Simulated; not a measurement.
# Cd2Bi4, PBE: a self-consistent calculation at fixed positions

Program: an electronic-structure code (development build), plane waves with its own PAW datasets. The cell is a known structure type with other elements put in, at an estimated volume. It was generated, and needn't be a real material.

## Input

Lengths are in Å, energies in eV and positions fractional. Keys for the starting density, mixing and convergence are left out.

```yaml
crystal:
  lattice:
    - [6.311208, 0.0, 0.0]
    - [0.0, 7.073816, 0.0]
    - [0.0, 0.0, 3.459544]
  atoms:
    - { symbol: Cd, position: [0.0, 0.0, 0.0] }
    - { symbol: Cd, position: [0.5, 0.5, 0.5] }
    - { symbol: Bi, position: [0.1881, 0.3565, 0.0095] }
    - { symbol: Bi, position: [0.8119, 0.6435, 0.0095] }
    - { symbol: Bi, position: [0.3119, 0.8565, 0.5095] }
    - { symbol: Bi, position: [0.6881, 0.1435, 0.5095] }
kpoints:
  mp_grid: { grid: [3, 3, 5], shift: [0.5, 0.5, 0.5] }
magnetization:
  spin_polarized: false
scf:
  occupations: { method: gaussian, width: 0.0204 }
  lower_state_search: "off"
hamiltonian:
  pseudopotentials: { kind: paw }
  xc: pbe
basis:
  ecutwfc: 420
```

## Result

- Free energy: -66092.4839 eV per cell, -11015.4140 eV per atom (its zero depends on the PAW datasets)
- Energy extrapolated to zero smearing: -66092.4825 eV per cell
- Valence electrons: 100
- k-points at the start of the run: 12
- Spin: not polarised

Electrons near each atom are the smooth valence density's integral over a sphere (radii in Å: Cd 1.40, Bi 1.40). The spheres may overlap, only waves up to 11 Å⁻¹ are summed, and the values aren't ionic charges.

| Atom | Electrons |
|---|---|
| Cd 1 | 19.04 |
| Cd 2 | 19.04 |
| Bi 3 | 12.93 |
| Bi 4 | 12.93 |
| Bi 5 | 12.93 |
| Bi 6 | 12.93 |

Long-wave Fourier components of the smooth valence density, as its integral over the cell times exp(-iG·r), in electrons:

| h k l | d, Å | Re | Im |
|---|---|---|---|
| 1 1 0 | 4.709 | 22.9 | 0.00 |
| 1 -1 0 | 4.709 | 22.9 | 0.00 |
| 0 2 0 | 3.537 | 21.2 | 0.00 |
| 2 0 0 | 3.156 | 4.07 | 0.00 |
| 0 1 1 | 3.108 | 7.25 | 1.22 |
| 0 1 -1 | 3.108 | 7.25 | -1.22 |
| 1 2 0 | 3.085 | 29.2 | 0.00 |
| 1 -2 0 | 3.085 | -29.2 | 0.00 |
| 1 0 1 | 3.034 | 39.2 | -0.72 |
| 1 0 -1 | 3.034 | 39.2 | 0.72 |
| 2 1 0 | 2.882 | -16.6 | 0.00 |
| 2 -1 0 | 2.882 | 16.6 | 0.00 |
| 1 1 1 | 2.788 | -21.0 | 1.25 |
| 1 1 -1 | 2.788 | -21.0 | -1.25 |

This state isn't known to be the ground state.
